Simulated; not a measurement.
# GaMn3N, r2SCAN0: a self-consistent calculation at fixed positions

Program: an electronic-structure code (development build), plane waves with its own PAW datasets. The cell is strained, with displaced atoms. It was generated, and needn't be a real material.

## Input

Lengths are in Å, energies in eV and positions fractional. Keys for the starting density, mixing and convergence are left out.

```yaml
crystal:
  lattice:
    - [3.825672, -0.003187, -0.070837]
    - [-0.003187, 3.861652, -0.017503]
    - [-0.070837, -0.017503, 3.821055]
  atoms:
    - { symbol: Ga, position: [0.003771, 0.998077, 0.006997] }
    - { symbol: Mn, position: [0.99785, 0.500531, 0.497803] }
    - { symbol: Mn, position: [0.492983, 0.003213, 0.492272] }
    - { symbol: Mn, position: [0.503344, 0.496725, 0.001745] }
    - { symbol: "N", position: [0.504314, 0.501728, 0.492893] }
kpoints:
  mp_grid: { grid: [3, 3, 3], shift: [0, 0, 0] }
magnetization:
  spin_polarized: false
scf:
  occupations: { method: fermi_dirac }
hamiltonian:
  pseudopotentials: { kind: paw }
  xc: r2scan0
basis:
  ecutwfc: 500
```

## Result

The hybrid ran on the mesh above. Its free energy and density were then corrected to a 5×5×5 mesh, by adding the change that an r2SCAN run showed between the two meshes.

- Free energy: -15874.4713 eV per cell, -3174.8943 eV per atom (its zero depends on the PAW datasets)
- Valence electrons: 63
- k-points at the start of the run: 14
- Spin: not polarised

Electrons near each atom are the smooth valence density's integral over a sphere (radii in Å: Ga 1.40, Mn 1.40, N 1.02). The spheres may overlap, only waves up to 11 Å⁻¹ are summed, and the values aren't ionic charges.

| Atom | Electrons |
|---|---|
| Ga 1 | 12.24 |
| Mn 2 | 15.22 |
| Mn 3 | 15.16 |
| Mn 4 | 15.23 |
| N 5 | 5.28 |

Long-wave Fourier components of the smooth valence density, as the integral over the cell of the density times exp(-iG·r), in electrons:

| h k l | d, Å | Re | Im |
|---|---|---|---|
| 0 1 0 | 3.861 | -5.44 | -0.28 |
| 1 0 0 | 3.824 | -5.40 | -0.25 |
| 0 0 1 | 3.819 | -5.40 | -1.50 |
| 1 0 -1 | 2.754 | 1.81 | 0.01 |
| 0 1 -1 | 2.728 | 1.82 | 0.51 |
| 1 -1 0 | 2.720 | 1.81 | -1.58 |
| 1 1 0 | 2.714 | 1.80 | -0.56 |
| 0 1 1 | 2.703 | 1.80 | -0.44 |
| 1 0 1 | 2.653 | 1.73 | 0.42 |
| 1 1 -1 | 2.248 | 30.1 | 0.31 |
| 1 -1 -1 | 2.236 | 30.0 | 0.12 |
| 1 -1 1 | 2.195 | 29.4 | 0.08 |
| 1 1 1 | 2.179 | 29.3 | 0.26 |
| 0 2 0 | 1.931 | 30.3 | 0.07 |

This state isn't known to be the ground state. Spin polarisation was switched off, and a magnetic state may lie much lower.
